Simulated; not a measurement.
# YbB2Ru3, r2SCAN with spin-orbit coupling: a self-consistent calculation at fixed positions

Program: an electronic-structure code (development build), plane waves with its own PAW datasets. The cell is strained, with displaced atoms. It was generated, and needn't be a real material.

## Input

Lengths are in Å, energies in eV and positions fractional. Keys for the starting density, mixing and convergence are left out.

```yaml
crystal:
  lattice:
    - [2.734419, 4.77392, -0.089772]
    - [-2.771403, 4.795272, -0.040497]
    - [-0.027131, -0.041411, 3.021517]
  atoms:
    - { symbol: Yb, position: [0.048731, 0.9862, 0.973117] }
    - { symbol: B, position: [0.333731, 0.300346, 0.993531] }
    - { symbol: B, position: [0.649596, 0.690476, 0.012236] }
    - { symbol: Ru, position: [0.496882, 0.494542, 0.520106] }
    - { symbol: Ru, position: [0.525726, 0.004956, 0.499152] }
    - { symbol: Ru, position: [0.999975, 0.488674, 0.552355] }
kpoints:
  mp_grid: { grid: [4, 4, 6], shift: [0.5, 0.0, 0.5] }
magnetization:
  noncollinear: true
  spin_orbit: true
scf:
  occupations: { method: fermi_dirac, width: 0.0344 }
hamiltonian:
  pseudopotentials: { kind: paw_fr }
  xc: r2scan
basis:
  ecutwfc: 500
```

## Result

- Free energy: -31749.7895 eV per cell, -5291.6316 eV per atom (its zero depends on the PAW datasets)
- Energy extrapolated to zero smearing: -31749.7715 eV per cell
- Valence electrons: 78
- k-points at the start of the run: 48
- Spin: spinor wavefunctions, with every site's spin moment under 0.01 μB

Electrons near each atom are the smooth valence density's integral over a sphere (radii in Å: Yb 1.40, B 1.15, Ru 1.40). The spheres may overlap, only waves up to 11 Å⁻¹ are summed, and the values aren't ionic charges.

| Atom | Electrons |
|---|---|
| Yb 1 | 22.10 |
| B 2 | 3.26 |
| B 3 | 3.09 |
| Ru 4 | 15.38 |
| Ru 5 | 15.68 |
| Ru 6 | 15.47 |

Long-wave Fourier components of the smooth valence density, as its integral over the cell times exp(-iG·r), in electrons:

| h k l | d, Å | Re | Im |
|---|---|---|---|
| 0 1 0 | 4.788 | 5.66 | -0.07 |
| 1 1 0 | 4.783 | 4.32 | -2.37 |
| 1 0 0 | 4.755 | 4.04 | -4.40 |
| 0 0 1 | 3.020 | -9.56 | 7.09 |
| 1 2 0 | 2.769 | 8.78 | 0.66 |
| 1 -1 0 | 2.752 | 7.67 | -4.23 |
| 2 1 0 | 2.750 | 6.21 | -11.8 |
| 1 1 -1 | 2.586 | 20.2 | -5.62 |
| 1 0 -1 | 2.584 | 20.5 | -9.76 |
| 0 1 1 | 2.557 | 21.5 | 1.05 |
| 0 1 -1 | 2.552 | 21.2 | 3.57 |
| 1 1 1 | 2.523 | 20.9 | -3.78 |
| 1 0 1 | 2.516 | 21.8 | -1.51 |
| 0 2 0 | 2.394 | 34.8 | 3.42 |

A later search on this cell and these settings reached a state 2.0 meV per atom lower, so the state above isn't the ground state.
